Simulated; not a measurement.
# SmBi2Mg2, RPBE: a self-consistent calculation at fixed positions

Program: an electronic-structure code (development build), plane waves with its own PAW datasets. The cell is a slab in vacuum. It was generated, and needn't be a real material.

## Input

Lengths are in Å, energies in eV and positions fractional. Keys for the starting density, mixing and convergence are left out.

```yaml
crystal:
  lattice:
    - [4.685406, 0.0, 0.0]
    - [-0.018212, -7.568314, 0.0]
    - [0.0, 0.0, 19.75763597]
  atoms:
    - { symbol: Sm, position: [0.245845, 0.000959, 0.49909621] }
    - { symbol: Bi, position: [0.745709, 0.245264, 0.43021341] }
    - { symbol: Bi, position: [0.747503, 0.757392, 0.56978659] }
    - { symbol: Mg, position: [0.753438, 0.629873, 0.43362676] }
    - { symbol: Mg, position: [0.760703, 0.367289, 0.56830503] }
kpoints:
  mp_grid: { grid: [4, 3, 1], shift: [0.0, 0.0, 0.0] }
magnetization:
  spin_polarized: false
scf:
  occupations: { method: fermi_dirac }
  lower_state_search: "off"
hamiltonian:
  pseudopotentials: { kind: paw }
  xc: rpbe
efield:
  axis: 3
  dipole_correction: true
basis:
  ecutwfc: 420
```

## Result

- Free energy: -36927.3749 eV per cell, -7385.4750 eV per atom (its zero depends on the PAW datasets)
- Energy extrapolated to zero smearing: -36926.9802 eV per cell
- Valence electrons: 66
- k-points at the start of the run: 7
- Spin: not polarised

Electrons near each atom are the smooth valence density's integral over a sphere (radii in Å: Sm 1.40, Bi 1.40, Mg 1.40). The spheres may overlap, only waves up to 11 Å⁻¹ are summed, and the values aren't ionic charges.

| Atom | Electrons |
|---|---|
| Sm 1 | 13.63 |
| Bi 2 | 12.91 |
| Bi 3 | 12.90 |
| Mg 4 | 8.76 |
| Mg 5 | 8.75 |

Long-wave Fourier components of the smooth valence density, as its integral over the cell times exp(-iG·r), in electrons:

| h k l | d, Å | Re | Im |
|---|---|---|---|
| 0 0 1 | 19.758 | -60.4 | 0.02 |
| 0 0 2 | 9.879 | 45.4 | 0.01 |
| 0 1 0 | 7.568 | 2.66 | -0.21 |
| 0 1 1 | 7.067 | -9.43 | 0.16 |
| 0 1 -1 | 7.067 | 2.42 | 0.16 |
| 0 0 3 | 6.586 | -25.7 | -0.13 |
| 0 1 2 | 6.008 | 15.7 | -0.04 |
| 0 1 -2 | 6.008 | -4.12 | -0.03 |
| 0 1 3 | 4.968 | -19.9 | -0.09 |
| 0 1 -3 | 4.968 | 1.98 | -0.14 |
| 0 0 4 | 4.939 | 6.31 | 0.33 |
| 1 0 0 | 4.685 | 0.57 | 27.3 |
| 1 0 1 | 4.559 | -0.69 | -23.3 |
| 1 0 -1 | 4.559 | -0.40 | -23.7 |

This state isn't known to be the ground state.
